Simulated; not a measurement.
# Y2C2I2HfP, LDA: a self-consistent calculation at fixed positions

Program: an electronic-structure code (development build), plane waves with its own PAW datasets. The cell is a stack of two films. It was generated, and needn't be a real material.

## Input

Lengths are in Å, energies in eV and positions fractional. Keys for the starting density, mixing and convergence are left out.

```yaml
crystal:
  lattice:
    - [3.991744, 0.016704, 0.005672]
    - [-1.90669, -3.422958, 0.016004]
    - [0.020737, -0.080397, 14.600041]
  atoms:
    - { symbol: "Y", position: [0.449689, 0.82657, 0.277143] }
    - { symbol: "Y", position: [0.945356, 0.572256, 0.494031] }
    - { symbol: C, position: [0.010965, 0.132755, 0.354348] }
    - { symbol: C, position: [0.360163, 0.294718, 0.40771] }
    - { symbol: I, position: [0.598736, 0.891562, 0.636388] }
    - { symbol: I, position: [0.84062, 0.526594, 0.125277] }
    - { symbol: Hf, position: [0.18804, 0.42947, 0.947915] }
    - { symbol: P, position: [0.499275, 0.122923, 0.835669] }
kpoints:
  mp_grid: { grid: [5, 5, 2], shift: [0.0, 0.0, 0.0] }
magnetization:
  spin_polarized: false
scf:
  occupations: { method: fermi_dirac }
  lower_state_search: "off"
hamiltonian:
  pseudopotentials: { kind: paw }
  xc: lda
basis:
  ecutwfc: 420
```

## Result

- Free energy: -38894.4223 eV per cell, -4861.8028 eV per atom (its zero depends on the PAW datasets)
- Energy extrapolated to zero smearing: -38894.3471 eV per cell
- Valence electrons: 95
- k-points at the start of the run: 26
- Spin: not polarised

Electrons near each atom are the smooth valence density's integral over a sphere (radii in Å: Y 1.40, C 1.06, I 1.40, Hf 1.40, P 1.39). The spheres may overlap, only waves up to 11 Å⁻¹ are summed, and the values aren't ionic charges.

| Atom | Electrons |
|---|---|
| Y 1 | 8.97 |
| Y 2 | 8.86 |
| C 3 | 3.91 |
| C 4 | 3.89 |
| I 5 | 15.15 |
| I 6 | 15.16 |
| Hf 7 | 23.69 |
| P 8 | 4.21 |

Long-wave Fourier components of the smooth valence density, as its integral over the cell times exp(-iG·r), in electrons:

| h k l | d, Å | Re | Im |
|---|---|---|---|
| 0 0 1 | 14.599 | 9.36 | -2.91 |
| 0 0 2 | 7.300 | 15.7 | -1.30 |
| 0 0 3 | 4.866 | 10.0 | 17.6 |
| 0 0 4 | 3.650 | -12.7 | 17.6 |
| 1 0 0 | 3.479 | 2.58 | -3.24 |
| 0 1 0 | 3.415 | -19.1 | 2.75 |
| 1 -1 0 | 3.413 | -12.1 | 18.2 |
| 1 0 1 | 3.390 | 15.4 | -20.5 |
| 1 0 -1 | 3.378 | 6.57 | -7.33 |
| 0 1 1 | 3.333 | -21.6 | -5.13 |
| 1 -1 -1 | 3.326 | 15.6 | 4.34 |
| 1 -1 1 | 3.321 | -14.4 | 7.14 |
| 0 1 -1 | 3.317 | -25.9 | -18.2 |
| 1 0 2 | 3.150 | 43.3 | -6.55 |

This state isn't known to be the ground state.
